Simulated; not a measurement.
# C4B4Dy2, a composed functional: a self-consistent calculation at fixed positions

Program: an electronic-structure code (development build), plane waves with its own PAW datasets. The cell is strained, with displaced atoms. It was generated, and needn't be a real material.

## Input

Lengths are in Å, energies in eV and positions fractional. Keys for the starting density, mixing and convergence are left out.

```yaml
crystal:
  lattice:
    - [5.416014, 0.003926, -0.007383]
    - [0.003926, 5.239916, 0.014198]
    - [-0.004895, 0.009414, 3.611446]
  atoms:
    - { symbol: C, position: [0.165475, 0.656734, 0.509503] }
    - { symbol: C, position: [0.336934, 0.151444, 0.510508] }
    - { symbol: C, position: [0.841084, 0.337853, 0.503917] }
    - { symbol: C, position: [0.659944, 0.835627, 0.482633] }
    - { symbol: B, position: [0.354044, 0.864372, 0.503185] }
    - { symbol: B, position: [0.13732, 0.36344, 0.517435] }
    - { symbol: B, position: [0.634748, 0.133402, 0.513326] }
    - { symbol: B, position: [0.872782, 0.654538, 0.514833] }
    - { symbol: Dy, position: [0.997771, 0.993469, 0.999867] }
    - { symbol: Dy, position: [0.49691, 0.514581, 0.002176] }
kpoints:
  mp_grid: { grid: [4, 4, 5], shift: [0.0, 0.5, 0.0] }
magnetization:
  spin_polarized: false
scf:
  occupations: { method: fermi_dirac, width: 0.1213 }
  lower_state_search: "off"
hamiltonian:
  pseudopotentials: { kind: paw }
  xc: { exchange: { slater: 0.22, rpbe: 0.78 }, correlation: pbesol }
basis:
  ecutwfc: 420
```

## Result

- Free energy: -22743.3902 eV per cell, -2274.3390 eV per atom (its zero depends on the PAW datasets)
- Energy extrapolated to zero smearing: -22742.4702 eV per cell
- Valence electrons: 68
- k-points at the start of the run: 40
- Spin: not polarised

Electrons near each atom are the smooth valence density's integral over a sphere (radii in Å: C 1.06, B 1.15, Dy 1.40). The spheres may overlap, only waves up to 11 Å⁻¹ are summed, and the values aren't ionic charges.

| Atom | Electrons |
|---|---|
| C 1 | 4.42 |
| C 2 | 4.36 |
| C 3 | 4.22 |
| C 4 | 4.34 |
| B 5 | 3.97 |
| B 6 | 3.84 |
| B 7 | 3.79 |
| B 8 | 3.82 |
| Dy 9 | 18.04 |
| Dy 10 | 18.00 |

Long-wave Fourier components of the smooth valence density, as its integral over the cell times exp(-iG·r), in electrons:

| h k l | d, Å | Re | Im |
|---|---|---|---|
| 1 0 0 | 5.416 | 0.17 | -0.40 |
| 0 1 0 | 5.240 | 0.37 | 2.49 |
| 1 1 0 | 3.769 | 22.8 | -0.23 |
| 1 -1 0 | 3.763 | 22.7 | 1.28 |
| 0 0 1 | 3.611 | 10.2 | 0.48 |
| 1 0 -1 | 3.009 | -0.48 | -0.30 |
| 1 0 1 | 3.001 | 0.32 | 0.61 |
| 0 1 1 | 2.981 | 0.23 | 1.44 |
| 0 1 -1 | 2.966 | -0.52 | 1.53 |
| 2 0 0 | 2.708 | 18.7 | 0.82 |
| 0 2 0 | 2.620 | 18.2 | -1.30 |
| 1 -1 -1 | 2.613 | 26.6 | 1.35 |
| 1 1 1 | 2.610 | 26.7 | -0.37 |
| 1 1 -1 | 2.605 | 27.0 | -0.01 |

This state isn't known to be the ground state.
